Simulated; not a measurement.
# LaO6Na2Ru, r2SCAN: a self-consistent calculation at fixed positions

Program: an electronic-structure code (development build), plane waves with its own PAW datasets. The cell is a known structure type with other elements put in, at an estimated volume. It was generated, and needn't be a real material.

## Input

Lengths are in Å, energies in eV and positions fractional. Keys for the starting density, mixing and convergence are left out.

```yaml
crystal:
  lattice:
    - [2.827042, 2.875273, 4.037482]
    - [2.830041, -2.855561, 4.037482]
    - [5.703592, 0.0, 0.0]
  atoms:
    - { symbol: La, position: [0.5, 0.5, 0.0] }
    - { symbol: O, position: [0.207, 0.749, 0.296] }
    - { symbol: O, position: [0.793, 0.251, 0.704] }
    - { symbol: O, position: [0.803, 0.247, 0.236] }
    - { symbol: O, position: [0.197, 0.753, 0.764] }
    - { symbol: Na, position: [0.752, 0.74, 0.258] }
    - { symbol: Na, position: [0.248, 0.26, 0.742] }
    - { symbol: Ru, position: [0.0, 0.0, 0.5] }
    - { symbol: O, position: [0.262, 0.188, 0.278] }
    - { symbol: O, position: [0.738, 0.812, 0.722] }
kpoints:
  mp_grid: { grid: [4, 4, 4], shift: [0.5, 0.5, 0.0] }
magnetization:
  spin_polarized: false
scf:
  occupations: { method: fermi_dirac }
  lower_state_search: "off"
hamiltonian:
  pseudopotentials: { kind: paw }
  xc: r2scan
basis:
  ecutwfc: 500
```

## Result

- Free energy: -18545.0314 eV per cell, -1854.5031 eV per atom (its zero depends on the PAW datasets)
- Energy extrapolated to zero smearing: -18544.9700 eV per cell
- Valence electrons: 81
- k-points at the start of the run: 32
- Spin: not polarised

Electrons near each atom are the smooth valence density's integral over a sphere (radii in Å: La 1.40, O 0.95, Na 1.40, Ru 1.40). The spheres may overlap, only waves up to 11 Å⁻¹ are summed, and the values aren't ionic charges.

| Atom | Electrons |
|---|---|
| La 1 | 8.71 |
| O 2 | 5.75 |
| O 3 | 5.75 |
| O 4 | 5.75 |
| O 5 | 5.75 |
| Na 6 | 8.17 |
| Na 7 | 8.17 |
| Ru 8 | 16.79 |
| O 9 | 5.76 |
| O 10 | 5.76 |

Long-wave Fourier components of the smooth valence density, as its integral over the cell times exp(-iG·r), in electrons:

| h k l | d, Å | Re | Im |
|---|---|---|---|
| 1 0 0 | 4.679 | 11.2 | 0.00 |
| 0 0 1 | 4.671 | -10.1 | 0.00 |
| 0 1 0 | 4.668 | 8.62 | 0.00 |
| 1 1 1 | 4.646 | -9.38 | 0.00 |
| 0 1 1 | 4.044 | -13.4 | 0.00 |
| 1 0 1 | 4.042 | -13.3 | 0.00 |
| 1 1 0 | 4.037 | 12.9 | 0.00 |
| 1 0 -1 | 2.865 | -17.5 | 0.00 |
| 1 -1 0 | 2.865 | 16.7 | 0.00 |
| 0 1 -1 | 2.860 | -17.8 | 0.00 |
| 2 1 1 | 2.853 | -17.9 | 0.00 |
| 1 1 2 | 2.852 | 17.3 | 0.00 |
| 1 2 1 | 2.849 | -17.8 | 0.00 |
| 1 -1 -1 | 2.445 | -1.49 | 0.00 |

This state isn't known to be the ground state.
